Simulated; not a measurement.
# V4O8Li2, PBE: a self-consistent calculation at fixed positions

Program: an electronic-structure code (development build), plane waves with its own PAW datasets. The cell matches entry 1101077 of the Crystallography Open Database, at 1.027 times its volume per atom.

## Input

Lengths are in Å, energies in eV and positions fractional. Keys for the starting density, mixing and convergence are left out.

```yaml
crystal:
  lattice:
    - [0.0, 4.15816, 4.15816]
    - [4.15816, 0.0, 4.15816]
    - [4.15816, 4.15816, 0.0]
  atoms:
    - { symbol: V, position: [0.5, 0.5, 0.5] }
    - { symbol: V, position: [0.0, 0.5, 0.5] }
    - { symbol: V, position: [0.5, 0.5, 0.0] }
    - { symbol: V, position: [0.5, 0.0, 0.5] }
    - { symbol: O, position: [0.26147, 0.26147, 0.26147] }
    - { symbol: O, position: [0.28441, 0.73853, 0.73853] }
    - { symbol: O, position: [0.26147, 0.26147, 0.71559] }
    - { symbol: O, position: [0.73853, 0.28441, 0.73853] }
    - { symbol: O, position: [0.71559, 0.26147, 0.26147] }
    - { symbol: O, position: [0.73853, 0.73853, 0.73853] }
    - { symbol: O, position: [0.26147, 0.71559, 0.26147] }
    - { symbol: O, position: [0.73853, 0.73853, 0.28441] }
    - { symbol: Li, position: [0.125, 0.125, 0.125] }
    - { symbol: Li, position: [0.875, 0.875, 0.875] }
kpoints:
  mp_grid: { grid: [4, 4, 4], shift: [0.0, 0.0, 0.0] }
magnetization:
  spin_polarized: false
scf:
  occupations: { method: fermi_dirac }
  lower_state_search: "off"
hamiltonian:
  pseudopotentials: { kind: paw }
  xc: pbe
basis:
  ecutwfc: 420
```

## Result

- Free energy: -16610.7116 eV per cell, -1186.4794 eV per atom (its zero depends on the PAW datasets)
- Energy extrapolated to zero smearing: -16610.4740 eV per cell
- Valence electrons: 106
- k-points at the start of the run: 8
- Spin: not polarised

Electrons near each atom are the smooth valence density's integral over a sphere (radii in Å: V 1.40, O 0.95, Li 1.40). The spheres may overlap, only waves up to 11 Å⁻¹ are summed, and the values aren't ionic charges.

| Atom | Electrons |
|---|---|
| V 1 | 13.03 |
| V 2 | 13.03 |
| V 3 | 13.03 |
| V 4 | 13.03 |
| O 5 | 5.73 |
| O 6 | 5.73 |
| O 7 | 5.73 |
| O 8 | 5.73 |
| O 9 | 5.73 |
| O 10 | 5.73 |
| O 11 | 5.73 |
| O 12 | 5.73 |
| Li 13 | 3.52 |
| Li 14 | 3.52 |

Long-wave Fourier components of the smooth valence density, as its integral over the cell times exp(-iG·r), in electrons:

| h k l | d, Å | Re | Im |
|---|---|---|---|
| 0 0 1 | 4.801 | -22.3 | 0.00 |
| 0 1 0 | 4.801 | -22.3 | 0.00 |
| 1 0 0 | 4.801 | -22.3 | 0.00 |
| 1 1 1 | 4.801 | 22.3 | 0.00 |
| 0 1 -1 | 2.940 | 4.40 | 0.00 |
| 1 0 -1 | 2.940 | 4.40 | 0.00 |
| 1 1 2 | 2.940 | -4.40 | 0.00 |
| 1 2 1 | 2.940 | -4.40 | 0.00 |
| 1 -1 0 | 2.940 | 4.40 | 0.00 |
| 2 1 1 | 2.940 | -4.40 | 0.00 |
| 0 1 2 | 2.507 | -15.6 | 0.00 |
| 0 2 1 | 2.507 | -15.6 | 0.00 |
| 1 0 2 | 2.507 | -15.6 | 0.00 |
| 1 1 -1 | 2.507 | 15.6 | 0.00 |

This state isn't known to be the ground state.
